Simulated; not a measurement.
# N2SbLa2, r2SCAN: a self-consistent calculation at fixed positions

Program: an electronic-structure code (development build), plane waves with its own PAW datasets. The cell is a known structure type with other elements put in, at an estimated volume. It was generated, and needn't be a real material.

## Input

Lengths are in Å, energies in eV and positions fractional. Keys for the starting density, mixing and convergence are left out.

```yaml
crystal:
  lattice:
    - [0.0, 4.127659, 0.0]
    - [4.127659, 0.0, 0.0]
    - [2.06383, 2.06383, -6.916811]
  atoms:
    - { symbol: "N", position: [0.25, 0.75, 0.5] }
    - { symbol: "N", position: [0.75, 0.25, 0.5] }
    - { symbol: Sb, position: [0.0, 0.0, 0.0] }
    - { symbol: La, position: [0.344, 0.344, 0.312] }
    - { symbol: La, position: [0.656, 0.656, 0.688] }
kpoints:
  mp_grid: { grid: [5, 5, 3], shift: [0.5, 0.5, 0.0] }
magnetization:
  spin_polarized: false
scf:
  occupations: { method: fermi_dirac }
  lower_state_search: "off"
hamiltonian:
  pseudopotentials: { kind: paw }
  xc: r2scan
basis:
  ecutwfc: 500
```

## Result

- Free energy: -19802.4134 eV per cell, -3960.4827 eV per atom (its zero depends on the PAW datasets)
- Energy extrapolated to zero smearing: -19802.3321 eV per cell
- Valence electrons: 47
- k-points at the start of the run: 24
- Spin: not polarised

Electrons near each atom are the smooth valence density's integral over a sphere (radii in Å: N 1.02, Sb 1.40, La 1.40). The spheres may overlap, only waves up to 11 Å⁻¹ are summed, and the values aren't ionic charges.

| Atom | Electrons |
|---|---|
| N 1 | 4.72 |
| N 2 | 4.72 |
| Sb 3 | 13.02 |
| La 4 | 8.29 |
| La 5 | 8.29 |

Long-wave Fourier components of the smooth valence density, as its integral over the cell times exp(-iG·r), in electrons:

| h k l | d, Å | Re | Im |
|---|---|---|---|
| 0 0 1 | 6.917 | -2.98 | 0.00 |
| 0 1 0 | 3.955 | 4.31 | 0.00 |
| 0 1 1 | 3.955 | 4.31 | 0.00 |
| 1 0 0 | 3.955 | 4.31 | 0.00 |
| 1 0 1 | 3.955 | 4.31 | 0.00 |
| 0 0 2 | 3.458 | 10.5 | 0.00 |
| 0 1 2 | 3.075 | 17.3 | 0.00 |
| 0 1 -1 | 3.075 | 17.3 | 0.00 |
| 1 0 2 | 3.075 | 17.3 | 0.00 |
| 1 0 -1 | 3.075 | 17.3 | 0.00 |
| 1 1 1 | 2.919 | 9.48 | 0.00 |
| 1 -1 0 | 2.919 | 9.48 | 0.00 |
| 1 1 0 | 2.689 | 11.8 | 0.00 |
| 1 1 2 | 2.689 | 11.8 | 0.00 |

This state isn't known to be the ground state.
